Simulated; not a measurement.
# CsHgCl3, HSE06: a self-consistent calculation at fixed positions

Program: an electronic-structure code (development build), plane waves with its own PAW datasets. The cell is a known structure type with other elements put in, at an estimated volume. It was generated, and needn't be a real material.

## Input

Lengths are in Å, energies in eV and positions fractional. Keys for the starting density, mixing and convergence are left out.

```yaml
crystal:
  lattice:
    - [5.551656, 0.0, 0.0]
    - [0.0, 5.551656, 0.0]
    - [0.0, 0.0, 5.551656]
  atoms:
    - { symbol: Cs, position: [0.0, 0.0, 0.0] }
    - { symbol: Hg, position: [0.5, 0.5, 0.5] }
    - { symbol: Cl, position: [0.0, 0.5, 0.5] }
    - { symbol: Cl, position: [0.5, 0.0, 0.5] }
    - { symbol: Cl, position: [0.5, 0.5, 0.0] }
kpoints:
  mp_grid: { grid: [2, 2, 2], shift: [0, 0, 0] }
magnetization:
  spin_polarized: false
scf:
  occupations: { method: fermi_dirac }
hamiltonian:
  pseudopotentials: { kind: paw }
  xc: hse06
basis:
  ecutwfc: 420
```

## Result

The hybrid ran on the mesh above. Its free energy and density were then corrected to a 3×3×3 mesh, by adding the change that a PBE run showed between the two meshes.

- Free energy: -22738.7152 eV per cell, -4547.7430 eV per atom (its zero depends on the PAW datasets)
- Valence electrons: 50
- k-points at the start of the run: 4
- Spin: not polarised

Electrons near each atom are the smooth valence density's integral over a sphere (radii in Å: Cs 1.40, Hg 1.40, Cl 1.28). The spheres may overlap, only waves up to 11 Å⁻¹ are summed, and the values aren't ionic charges.

| Atom | Electrons |
|---|---|
| Cs 1 | 6.68 |
| Hg 2 | 18.24 |
| Cl 3 | 6.18 |
| Cl 4 | 6.18 |
| Cl 5 | 6.18 |

Long-wave Fourier components of the smooth valence density, as its integral over the cell times exp(-iG·r), in electrons:

| h k l | d, Å | Re | Im |
|---|---|---|---|
| 0 0 1 | 5.552 | -16.6 | 0.00 |
| 0 1 0 | 5.552 | -16.6 | 0.00 |
| 1 0 0 | 5.552 | -16.6 | 0.00 |
| 0 1 1 | 3.926 | 14.6 | 0.00 |
| 0 1 -1 | 3.926 | 14.6 | 0.00 |
| 1 0 1 | 3.926 | 14.6 | 0.00 |
| 1 0 -1 | 3.926 | 14.6 | 0.00 |
| 1 1 0 | 3.926 | 14.6 | 0.00 |
| 1 -1 0 | 3.926 | 14.6 | 0.00 |
| 1 1 1 | 3.205 | 1.87 | 0.00 |
| 1 1 -1 | 3.205 | 1.87 | 0.00 |
| 1 -1 1 | 3.205 | 1.87 | 0.00 |
| 1 -1 -1 | 3.205 | 1.87 | 0.00 |
| 0 0 2 | 2.776 | 23.5 | 0.00 |

This state isn't known to be the ground state.
